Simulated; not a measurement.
# Na5SCoPt2, a composed functional: a self-consistent calculation at fixed positions

Program: an electronic-structure code (development build), plane waves with its own PAW datasets. The cell is disordered. It was generated, and needn't be a real material.

## Input

Lengths are in Å, energies in eV and positions fractional. Keys for the starting density, mixing and convergence are left out.

```yaml
crystal:
  lattice:
    - [6.657305, 0.610013, -0.274297]
    - [0.031773, 5.045091, 0.009169]
    - [1.04819, -1.200927, 6.153843]
  atoms:
    - { symbol: Na, position: [0.350192, 0.390221, 0.689034] }
    - { symbol: S, position: [0.283021, 0.308925, 0.272234] }
    - { symbol: Na, position: [0.930572, 0.321945, 0.108305] }
    - { symbol: Na, position: [0.846634, 0.935901, 0.415727] }
    - { symbol: Na, position: [0.253473, 0.780927, 0.126027] }
    - { symbol: Na, position: [0.888761, 0.491069, 0.679123] }
    - { symbol: Co, position: [0.559243, 0.575153, 0.346714] }
    - { symbol: Pt, position: [0.534655, 0.889868, 0.781195] }
    - { symbol: Pt, position: [0.134446, 0.931687, 0.733966] }
kpoints:
  mp_grid: { grid: [3, 4, 3], shift: [0.5, 0.0, 0.5] }
magnetization:
  spin_polarized: false
scf:
  occupations: { method: fermi_dirac }
  lower_state_search: "off"
hamiltonian:
  pseudopotentials: { kind: paw }
  xc: { exchange: r2scan, correlation: pbesol }
basis:
  ecutwfc: 500
```

## Result

- Free energy: -38594.4865 eV per cell, -4288.2763 eV per atom (its zero depends on the PAW datasets)
- Energy extrapolated to zero smearing: -38594.3629 eV per cell
- Valence electrons: 104
- k-points at the start of the run: 19
- Spin: not polarised

Electrons near each atom are the smooth valence density's integral over a sphere (radii in Å: Na 1.40, S 1.32, Co 1.39, Pt 1.40). The spheres may overlap, only waves up to 11 Å⁻¹ are summed, and the values aren't ionic charges.

| Atom | Electrons |
|---|---|
| Na 1 | 8.40 |
| S 2 | 5.28 |
| Na 3 | 8.34 |
| Na 4 | 8.29 |
| Na 5 | 8.38 |
| Na 6 | 8.31 |
| Co 7 | 16.12 |
| Pt 8 | 16.81 |
| Pt 9 | 16.91 |

Long-wave Fourier components of the smooth valence density, as its integral over the cell times exp(-iG·r), in electrons:

| h k l | d, Å | Re | Im |
|---|---|---|---|
| 1 0 0 | 6.604 | -7.56 | -7.35 |
| 0 0 1 | 6.194 | -9.76 | 13.6 |
| 0 1 0 | 4.921 | 1.50 | 16.6 |
| 1 0 1 | 4.838 | 14.0 | -6.29 |
| 0 1 -1 | 4.291 | 12.3 | -23.6 |
| 1 0 -1 | 4.254 | -3.81 | -11.4 |
| 1 1 0 | 4.195 | 9.28 | -20.0 |
| 1 -1 0 | 3.737 | 7.96 | 4.35 |
| 1 1 -1 | 3.624 | -2.08 | 6.36 |
| 1 -1 1 | 3.572 | -14.6 | -8.62 |
| 0 1 1 | 3.527 | 1.61 | 15.6 |
| 1 1 1 | 3.340 | -2.36 | -22.4 |
| 2 0 0 | 3.302 | 10.3 | 0.70 |
| 0 0 2 | 3.097 | -33.0 | -2.56 |

This state isn't known to be the ground state.
